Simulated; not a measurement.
# BiB2, RPBE with spin-orbit coupling: a self-consistent calculation at fixed positions

Program: an electronic-structure code (development build), plane waves with its own PAW datasets. The cell is a known structure type with other elements put in, then strained and with its atoms displaced. It was generated, and needn't be a real material.

## Input

Lengths are in Å, energies in eV and positions fractional. Keys for the starting density, mixing and convergence are left out.

```yaml
crystal:
  lattice:
    - [1.786781, 3.091493, -0.000875]
    - [-1.784611, 3.09024, -0.00128]
    - [0.000465, -0.001428, 4.09865]
  atoms:
    - { symbol: Bi, position: [0.888555, 0.088874, 0.008193] }
    - { symbol: B, position: [0.358194, 0.269999, 0.477055] }
    - { symbol: B, position: [0.644065, 0.65797, 0.470075] }
kpoints:
  mp_grid: { grid: [6, 6, 5], shift: [0.5, 0.0, 0.5] }
magnetization:
  noncollinear: true
  spin_orbit: true
scf:
  occupations: { method: fermi_dirac }
hamiltonian:
  pseudopotentials: { kind: paw_fr }
  xc: rpbe
basis:
  ecutwfc: 420
```

## Result

- Free energy: -12764.6531 eV per cell, -4254.8844 eV per atom (its zero depends on the PAW datasets)
- Energy extrapolated to zero smearing: -12764.6372 eV per cell
- Valence electrons: 21
- k-points at the start of the run: 90
- Spin: spinor wavefunctions, with every site's spin moment under 0.01 μB

Electrons near each atom are the smooth valence density's integral over a sphere (radii in Å: Bi 1.40, B 1.15). The spheres may overlap, only waves up to 11 Å⁻¹ are summed, and the values aren't ionic charges.

| Atom | Electrons |
|---|---|
| Bi 1 | 12.83 |
| B 2 | 2.58 |
| B 3 | 2.56 |

Long-wave Fourier components of the smooth valence density, as its integral over the cell times exp(-iG·r), in electrons:

| h k l | d, Å | Re | Im |
|---|---|---|---|
| 0 0 1 | 4.099 | 6.42 | -1.15 |
| 1 0 0 | 3.093 | 4.49 | 5.23 |
| 0 1 0 | 3.091 | 5.97 | -4.50 |
| 1 1 0 | 3.091 | 6.61 | 0.84 |
| 1 0 -1 | 2.469 | 5.63 | 4.04 |
| 1 0 1 | 2.469 | 6.11 | 3.93 |
| 0 1 -1 | 2.469 | 6.01 | -2.97 |
| 1 1 -1 | 2.469 | 7.07 | 1.23 |
| 0 1 1 | 2.467 | 5.68 | -3.27 |
| 1 1 1 | 2.467 | 7.02 | 0.91 |
| 0 0 2 | 2.049 | 5.54 | -0.15 |
| 1 -1 0 | 1.786 | 1.33 | 3.20 |
| 2 1 0 | 1.785 | 2.69 | 2.65 |
| 1 2 0 | 1.784 | 3.40 | -1.28 |

This state isn't known to be the ground state.
